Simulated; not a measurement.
# Sr2CoTaO6, r2SCAN: a self-consistent calculation at fixed positions

Program: an electronic-structure code (development build), plane waves with its own PAW datasets. The cell is a known structure type with other elements put in, at an estimated volume. It was generated, and needn't be a real material.

## Input

Lengths are in Å, energies in eV and positions fractional. Keys for the starting density, mixing and convergence are left out.

```yaml
crystal:
  lattice:
    - [0.0, 5.53366671, 0.0]
    - [5.53366671, 0.0, 0.0]
    - [2.76683385, 2.76683385, -3.92302015]
  atoms:
    - { symbol: Sr, position: [0.75, 0.25, 0.5] }
    - { symbol: Sr, position: [0.25, 0.75, 0.5] }
    - { symbol: Co, position: [0.0, 0.0, 0.0] }
    - { symbol: Ta, position: [0.5, 0.5, 0.0] }
    - { symbol: O, position: [0.2641, 0.2641, 0.4718] }
    - { symbol: O, position: [0.7359, 0.7359, 0.5282] }
    - { symbol: O, position: [0.28, 0.2229, 0.0] }
    - { symbol: O, position: [0.2229, 0.72, 0.0] }
    - { symbol: O, position: [0.72, 0.7771, 0.0] }
    - { symbol: O, position: [0.7771, 0.28, 0.0] }
kpoints:
  mp_grid: { grid: [4, 4, 5], shift: [0.5, 0.5, 0.5] }
magnetization:
  spin_polarized: false
scf:
  occupations: { method: gaussian, width: 0.0294 }
  lower_state_search: "off"
hamiltonian:
  pseudopotentials: { kind: paw }
  xc: r2scan
basis:
  ecutwfc: 500
```

## Result

- Free energy: -25609.4856 eV per cell, -2560.9486 eV per atom (its zero depends on the PAW datasets)
- Energy extrapolated to zero smearing: -25609.4856 eV per cell
- Valence electrons: 86
- k-points at the start of the run: 40
- Spin: not polarised

Electrons near each atom are the smooth valence density's integral over a sphere (radii in Å: Sr 1.40, Co 1.39, Ta 1.40, O 0.95). The spheres may overlap, only waves up to 11 Å⁻¹ are summed, and the values aren't ionic charges.

| Atom | Electrons |
|---|---|
| Sr 1 | 8.04 |
| Sr 2 | 8.04 |
| Co 3 | 17.00 |
| Ta 4 | 12.54 |
| O 5 | 5.82 |
| O 6 | 5.82 |
| O 7 | 5.79 |
| O 8 | 5.79 |
| O 9 | 5.79 |
| O 10 | 5.79 |

Long-wave Fourier components of the smooth valence density, as its integral over the cell times exp(-iG·r), in electrons:

| h k l | d, Å | Re | Im |
|---|---|---|---|
| 0 1 1 | 4.522 | 4.21 | 0.00 |
| 1 0 1 | 4.522 | 4.21 | 0.00 |
| 0 1 0 | 4.522 | 4.21 | 0.00 |
| 1 0 0 | 4.522 | 4.21 | 0.00 |
| 0 0 1 | 3.923 | 20.5 | 0.00 |
| 1 -1 0 | 3.913 | 19.6 | 0.00 |
| 1 1 1 | 3.913 | 19.6 | 0.00 |
| 1 1 2 | 2.770 | 17.1 | 0.00 |
| 1 1 0 | 2.770 | 17.1 | 0.00 |
| 1 -1 1 | 2.770 | 17.1 | 0.00 |
| 1 -1 -1 | 2.770 | 17.1 | 0.00 |
| 0 2 1 | 2.767 | 18.6 | 0.00 |
| 2 0 1 | 2.767 | 18.6 | 0.00 |
| 0 1 2 | 2.365 | 8.01 | 0.00 |

This state isn't known to be the ground state.
